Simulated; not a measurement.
# Se8Cu4La4, r2SCAN: a self-consistent calculation at fixed positions

Program: an electronic-structure code (development build), plane waves with its own PAW datasets. The cell is a known structure type with other elements put in, then strained and with its atoms displaced. It was generated, and needn't be a real material.

## Input

Lengths are in Å, energies in eV and positions fractional. Keys for the starting density, mixing and convergence are left out.

```yaml
crystal:
  lattice:
    - [6.932598, 0.000248, 0.107845]
    - [0.000276, 7.619061, -0.006466]
    - [-0.831642, -0.006135, 7.27425]
  atoms:
    - { symbol: Se, position: [0.581817, 0.282434, 0.983483] }
    - { symbol: Se, position: [0.396899, 0.779975, 0.492658] }
    - { symbol: Se, position: [0.426753, 0.718212, 0.004722] }
    - { symbol: Se, position: [0.596775, 0.244863, 0.497004] }
    - { symbol: Se, position: [0.084667, 0.383698, 0.265839] }
    - { symbol: Se, position: [0.917167, 0.881047, 0.237492] }
    - { symbol: Se, position: [0.912259, 0.611031, 0.691566] }
    - { symbol: Se, position: [0.092284, 0.106877, 0.78259] }
    - { symbol: Cu, position: [0.070392, 0.661673, 0.033334] }
    - { symbol: Cu, position: [0.950875, 0.141849, 0.465711] }
    - { symbol: Cu, position: [0.911201, 0.3428, 0.929001] }
    - { symbol: Cu, position: [0.065198, 0.838202, 0.546216] }
    - { symbol: La, position: [0.275447, 0.029749, 0.196973] }
    - { symbol: La, position: [0.708367, 0.538479, 0.302838] }
    - { symbol: La, position: [0.689715, 0.954659, 0.785249] }
    - { symbol: La, position: [0.305314, 0.448705, 0.720099] }
kpoints:
  mp_grid: { grid: [3, 3, 3], shift: [0.0, 0.5, 0.0] }
magnetization:
  spin_polarized: false
scf:
  occupations: { method: fermi_dirac }
  lower_state_search: "off"
hamiltonian:
  pseudopotentials: { kind: paw }
  xc: r2scan
basis:
  ecutwfc: 500
```

## Result

- Free energy: -95432.3311 eV per cell, -5964.5207 eV per atom (its zero depends on the PAW datasets)
- Energy extrapolated to zero smearing: -95432.3308 eV per cell
- Valence electrons: 248
- k-points at the start of the run: 14
- Spin: not polarised

Electrons near each atom are the smooth valence density's integral over a sphere (radii in Å: Se 1.40, Cu 1.40, La 1.40). The spheres may overlap, only waves up to 11 Å⁻¹ are summed, and the values aren't ionic charges.

| Atom | Electrons |
|---|---|
| Se 1 | 15.22 |
| Se 2 | 15.18 |
| Se 3 | 15.19 |
| Se 4 | 15.18 |
| Se 5 | 15.13 |
| Se 6 | 15.24 |
| Se 7 | 15.20 |
| Se 8 | 15.18 |
| Cu 9 | 18.38 |
| Cu 10 | 18.52 |
| Cu 11 | 18.48 |
| Cu 12 | 18.72 |
| La 13 | 8.14 |
| La 14 | 8.17 |
| La 15 | 8.10 |
| La 16 | 8.14 |

Long-wave Fourier components of the smooth valence density, as the integral over the cell of the density times exp(-iG·r), in electrons:

| h k l | d, Å | Re | Im |
|---|---|---|---|
| 0 1 0 | 7.619 | -1.08 | 1.96 |
| 0 0 1 | 7.286 | -3.42 | 4.83 |
| 1 0 0 | 6.900 | 55.5 | -0.44 |
| 1 0 -1 | 5.275 | -3.81 | -1.45 |
| 0 1 -1 | 5.270 | -35.2 | -1.28 |
| 0 1 1 | 5.261 | -24.5 | -4.21 |
| 1 -1 0 | 5.115 | -21.6 | -7.30 |
| 1 1 0 | 5.114 | 32.1 | -2.86 |
| 1 0 1 | 4.781 | -9.59 | -0.92 |
| 1 1 -1 | 4.339 | -21.2 | -1.22 |
| 1 -1 -1 | 4.335 | -23.9 | 7.07 |
| 1 -1 1 | 4.052 | -17.3 | -0.08 |
| 1 1 1 | 4.048 | -16.4 | -0.16 |
| 0 2 0 | 3.809 | -44.6 | 5.11 |

This state isn't known to be the ground state.
